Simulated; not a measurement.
# Sn2Pd4Tb2, PBE: a self-consistent calculation at fixed positions

Program: an electronic-structure code (development build), plane waves with its own PAW datasets. The cell is strained, with displaced atoms. It was generated, and needn't be a real material.

## Input

Lengths are in Å, energies in eV and positions fractional. Keys for the starting density, mixing and convergence are left out.

```yaml
crystal:
  lattice:
    - [-3.448781, -0.038416, 3.610478]
    - [3.336417, 0.013833, 3.498114]
    - [0.052249, 6.961621, -0.024583]
  atoms:
    - { symbol: Sn, position: [0.972515, 0.022844, 0.010716] }
    - { symbol: Sn, position: [0.514774, 0.492634, 0.477578] }
    - { symbol: Pd, position: [0.016275, 0.504909, 0.259734] }
    - { symbol: Pd, position: [0.52912, 0.976122, 0.757735] }
    - { symbol: Pd, position: [0.020082, 0.514881, 0.722754] }
    - { symbol: Pd, position: [0.465893, 0.990319, 0.252148] }
    - { symbol: Tb, position: [0.009656, 0.970754, 0.532355] }
    - { symbol: Tb, position: [0.516938, 0.481161, 0.996544] }
kpoints:
  mp_grid: { grid: [4, 4, 3], shift: [0.0, 0.0, 0.5] }
magnetization:
  spin_polarized: false
scf:
  occupations: { method: fermi_dirac }
  lower_state_search: "off"
hamiltonian:
  pseudopotentials: { kind: paw }
  xc: pbe
basis:
  ecutwfc: 420
```

## Result

- Free energy: -59822.7875 eV per cell, -7477.8484 eV per atom (its zero depends on the PAW datasets)
- Energy extrapolated to zero smearing: -59821.9056 eV per cell
- Valence electrons: 138
- k-points at the start of the run: 26
- Spin: not polarised

Electrons near each atom are the smooth valence density's integral over a sphere (radii in Å: Sn 1.40, Pd 1.40, Tb 1.40). The spheres may overlap, only waves up to 11 Å⁻¹ are summed, and the values aren't ionic charges.

| Atom | Electrons |
|---|---|
| Sn 1 | 12.21 |
| Sn 2 | 12.22 |
| Pd 3 | 17.22 |
| Pd 4 | 17.25 |
| Pd 5 | 17.27 |
| Pd 6 | 17.22 |
| Tb 7 | 16.98 |
| Tb 8 | 16.88 |

Long-wave Fourier components of the smooth valence density, as its integral over the cell times exp(-iG·r), in electrons:

| h k l | d, Å | Re | Im |
|---|---|---|---|
| 0 0 1 | 6.961 | -2.81 | 0.98 |
| 1 0 0 | 4.987 | 0.35 | -0.28 |
| 0 1 0 | 4.829 | -0.36 | 3.96 |
| 1 0 -1 | 4.085 | -6.75 | 0.72 |
| 1 0 1 | 4.024 | -16.4 | 6.66 |
| 0 1 1 | 3.979 | -6.54 | -1.98 |
| 0 1 -1 | 3.956 | -1.05 | -8.56 |
| 1 1 0 | 3.553 | -6.98 | 3.09 |
| 0 0 2 | 3.480 | -8.33 | -4.41 |
| 1 -1 0 | 3.391 | -8.05 | -0.82 |
| 1 1 -1 | 3.173 | 7.83 | -1.99 |
| 1 1 1 | 3.156 | -2.34 | -0.34 |
| 1 -1 -1 | 3.067 | 6.96 | 2.43 |
| 1 -1 1 | 3.031 | -2.21 | 5.48 |

This state isn't known to be the ground state.
